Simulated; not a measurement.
# Sr2Se2Br2, r2SCAN: a self-consistent calculation at fixed positions

Program: an electronic-structure code (development build), plane waves with its own PAW datasets. The cell is a known structure type with other elements put in, at an estimated volume, with no exact symmetry. It was generated, and needn't be a real material.

## Input

Lengths are in Å, energies in eV and positions fractional. Keys for the starting density, mixing and convergence are left out.

```yaml
crystal:
  lattice:
    - [4.4690951, 0.06972899, 0.06371481]
    - [0.06972899, 4.47061858, -0.03590173]
    - [0.10744713, -0.06054332, 7.78615332]
  atoms:
    - { symbol: Sr, position: [0.242022, 0.274845, 0.172309] }
    - { symbol: Sr, position: [0.759794, 0.675821, 0.841355] }
    - { symbol: Se, position: [0.753182, 0.241915, 0.031001] }
    - { symbol: Se, position: [0.301166, 0.759296, 0.01219] }
    - { symbol: Br, position: [0.203858, 0.139524, 0.647318] }
    - { symbol: Br, position: [0.793022, 0.802223, 0.332593] }
kpoints:
  mp_grid: { grid: [4, 4, 3], shift: [0.0, 0.5, 0.0] }
magnetization:
  spin_polarized: false
scf:
  occupations: { method: gaussian, width: 0.2178 }
  lower_state_search: "off"
hamiltonian:
  pseudopotentials: { kind: paw }
  xc: r2scan
basis:
  ecutwfc: 500
```

## Result

- Free energy: -23655.5420 eV per cell, -3942.5903 eV per atom (its zero depends on the PAW datasets)
- Energy extrapolated to zero smearing: -23655.4915 eV per cell
- Valence electrons: 66
- k-points at the start of the run: 24
- Spin: not polarised

Electrons near each atom are the smooth valence density's integral over a sphere (radii in Å: Sr 1.40, Se 1.40, Br 1.40). The spheres may overlap, only waves up to 11 Å⁻¹ are summed, and the values aren't ionic charges.

| Atom | Electrons |
|---|---|
| Sr 1 | 8.53 |
| Sr 2 | 8.39 |
| Se 3 | 15.42 |
| Se 4 | 15.40 |
| Br 5 | 6.05 |
| Br 6 | 6.08 |

Long-wave Fourier components of the smooth valence density, as its integral over the cell times exp(-iG·r), in electrons:

| h k l | d, Å | Re | Im |
|---|---|---|---|
| 0 0 1 | 7.783 | 31.6 | -4.86 |
| 0 1 0 | 4.468 | 2.01 | 0.16 |
| 1 0 0 | 4.466 | -0.52 | 0.62 |
| 1 0 1 | 3.922 | -6.75 | 1.56 |
| 0 1 -1 | 3.903 | 2.22 | 0.89 |
| 0 0 2 | 3.892 | 15.0 | -6.63 |
| 0 1 1 | 3.848 | -8.02 | -0.35 |
| 1 0 -1 | 3.827 | -2.59 | 0.96 |
| 1 1 0 | 3.210 | 7.99 | -6.21 |
| 1 -1 0 | 3.110 | -7.28 | 1.24 |
| 1 1 1 | 2.977 | 23.3 | -5.48 |
| 1 0 2 | 2.976 | -14.7 | 0.28 |
| 0 1 -2 | 2.959 | 15.7 | 3.33 |
| 1 1 -1 | 2.958 | 13.5 | -2.24 |

This state isn't known to be the ground state.
